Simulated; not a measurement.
# SiFe2V, PBE: a self-consistent calculation at fixed positions

Program: an electronic-structure code (development build), plane waves with its own PAW datasets. The cell is strained, with displaced atoms. It was generated, and needn't be a real material.

## Input

Lengths are in Å, energies in eV and positions fractional. Keys for the starting density, mixing and convergence are left out.

```yaml
crystal:
  lattice:
    - [0.005075, 2.837204, 2.808959]
    - [2.895575, -0.036593, 2.850627]
    - [2.867693, 2.85099, -0.008711]
  atoms:
    - { symbol: Si, position: [0.506674, 0.506503, 0.491823] }
    - { symbol: Fe, position: [0.262644, 0.244208, 0.253045], spin: 4, spin_axis: [1.0, 0.0, 0.0] }
    - { symbol: Fe, position: [0.760503, 0.752269, 0.746691], spin: 4, spin_axis: [-0.5, 0.86602, 0.0] }
    - { symbol: V, position: [0.003695, 0.995567, 0.997268], spin: 2, spin_axis: [-0.49999, -0.86603, 0.0] }
kpoints:
  mp_grid: { grid: [6, 5, 6], shift: [0.5, 0.5, 0.0] }
magnetization:
  noncollinear: true
  spin_orbit: false
scf:
  occupations: { method: fermi_dirac, width: 0.0402 }
hamiltonian:
  pseudopotentials: { kind: paw }
  xc: pbe
basis:
  ecutwfc: 420
```

## Result

- Free energy: -12511.0289 eV per cell, -3127.7572 eV per atom (its zero depends on the PAW datasets)
- Energy extrapolated to zero smearing: -12511.0180 eV per cell
- Valence electrons: 49
- k-points at the start of the run: 90
- Spin: spinor wavefunctions
- Total spin moment of the cell: about (0.4, 0.8, 0.0) μB

Electrons near each atom are the smooth valence density's integral over a sphere (radii in Å: Si 1.40, Fe 1.40, V 1.40). The spheres may overlap, only waves up to 11 Å⁻¹ are summed, and the values aren't ionic charges. The spin moments are the program's own, under a smooth weight round each atom that overlaps its neighbours', so an atom can show some of a neighbour's spin and they needn't add up to the total.

| Atom | Electrons | Spin moment (x, y, z), μB |
|---|---|---|
| Si 1 | 3.82 | -0.01, -0.02, 0.00 |
| Fe 2 | 16.21 | 0.23, 0.45, 0.00 |
| Fe 3 | 16.22 | 0.23, 0.45, 0.00 |
| V 4 | 12.61 | -0.05, -0.10, 0.00 |

Long-wave Fourier components of the smooth valence density, as the integral over the cell of the density times exp(-iG·r), in electrons:

| h k l | d, Å | Re | Im |
|---|---|---|---|
| 0 1 0 | 3.341 | 8.18 | 0.32 |
| 0 0 1 | 3.299 | 7.04 | 0.08 |
| 1 1 1 | 3.285 | 7.55 | 0.24 |
| 1 0 0 | 3.277 | 7.35 | -0.13 |
| 0 1 1 | 2.879 | -13.4 | 0.11 |
| 1 0 1 | 2.862 | -13.3 | 1.58 |
| 1 1 0 | 2.834 | -13.3 | 1.34 |
| 1 -1 0 | 2.038 | 22.8 | -1.72 |
| 0 1 -1 | 2.032 | 22.8 | 0.23 |
| 1 2 1 | 2.031 | 22.7 | -0.56 |
| 1 1 2 | 2.022 | 22.6 | -0.79 |
| 1 0 -1 | 2.008 | 22.4 | -1.46 |
| 2 1 1 | 1.996 | 22.2 | -2.23 |
| 0 2 1 | 1.745 | 4.42 | 0.33 |

This state isn't known to be the ground state.
